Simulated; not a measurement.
# S2Th, a composed functional: a self-consistent calculation at fixed positions

Program: an electronic-structure code (development build), plane waves with its own PAW datasets. The cell is a crystal's, with a point defect. It was generated, and needn't be a real material.

## Input

Lengths are in Å, energies in eV and positions fractional. Keys for the starting density, mixing and convergence are left out.

```yaml
crystal:
  lattice:
    - [-2.750964, -0.010279, 2.764183]
    - [2.746313, -0.007053, 2.759532]
    - [0.003225, 5.521244, -0.017332]
  atoms:
    - { symbol: S, position: [0.014048, 0.974014, 0.521705] }
    - { symbol: S, position: [0.546671, 0.500256, 0.988439] }
    - { symbol: Th, position: [0.969738, 0.945764, 0.97061] }
kpoints:
  mp_grid: { grid: [5, 5, 3], shift: [0.5, 0.5, 0.5] }
magnetization:
  spin_polarized: false
scf:
  occupations: { method: gaussian, width: 0.0208 }
  lower_state_search: "off"
hamiltonian:
  pseudopotentials: { kind: paw }
  xc: { exchange: { rpbe: 0.15, slater: 0.85 }, correlation: lyp }
basis:
  ecutwfc: 420
```

## Result

- Free energy: -14547.1223 eV per cell, -4849.0408 eV per atom (its zero depends on the PAW datasets)
- Energy extrapolated to zero smearing: -14547.1218 eV per cell
- Valence electrons: 24
- k-points at the start of the run: 38
- Spin: not polarised

Electrons near each atom are the smooth valence density's integral over a sphere (radii in Å: S 1.32, Th 1.40). The spheres may overlap, only waves up to 11 Å⁻¹ are summed, and the values aren't ionic charges.

| Atom | Electrons |
|---|---|
| S 1 | 5.29 |
| S 2 | 5.61 |
| Th 3 | 8.76 |

Long-wave Fourier components of the smooth valence density, as its integral over the cell times exp(-iG·r), in electrons:

| h k l | d, Å | Re | Im |
|---|---|---|---|
| 0 0 1 | 5.521 | 7.84 | 2.58 |
| 1 0 0 | 3.900 | 5.90 | 1.95 |
| 0 1 0 | 3.893 | 5.44 | 2.63 |
| 1 0 -1 | 3.193 | -1.28 | 0.93 |
| 0 1 -1 | 3.187 | -1.38 | 0.01 |
| 1 0 1 | 3.177 | -1.63 | 3.01 |
| 0 1 1 | 3.176 | -2.07 | 2.02 |
| 1 1 0 | 2.762 | 7.25 | 1.06 |
| 0 0 2 | 2.761 | 7.39 | 0.81 |
| 1 -1 0 | 2.749 | 7.61 | -1.73 |
| 1 1 -1 | 2.476 | 2.26 | -0.30 |
| 1 1 1 | 2.464 | 1.82 | 1.26 |
| 1 -1 -1 | 2.462 | 2.24 | -1.30 |
| 1 -1 1 | 2.459 | 2.59 | 0.37 |

This state isn't known to be the ground state.
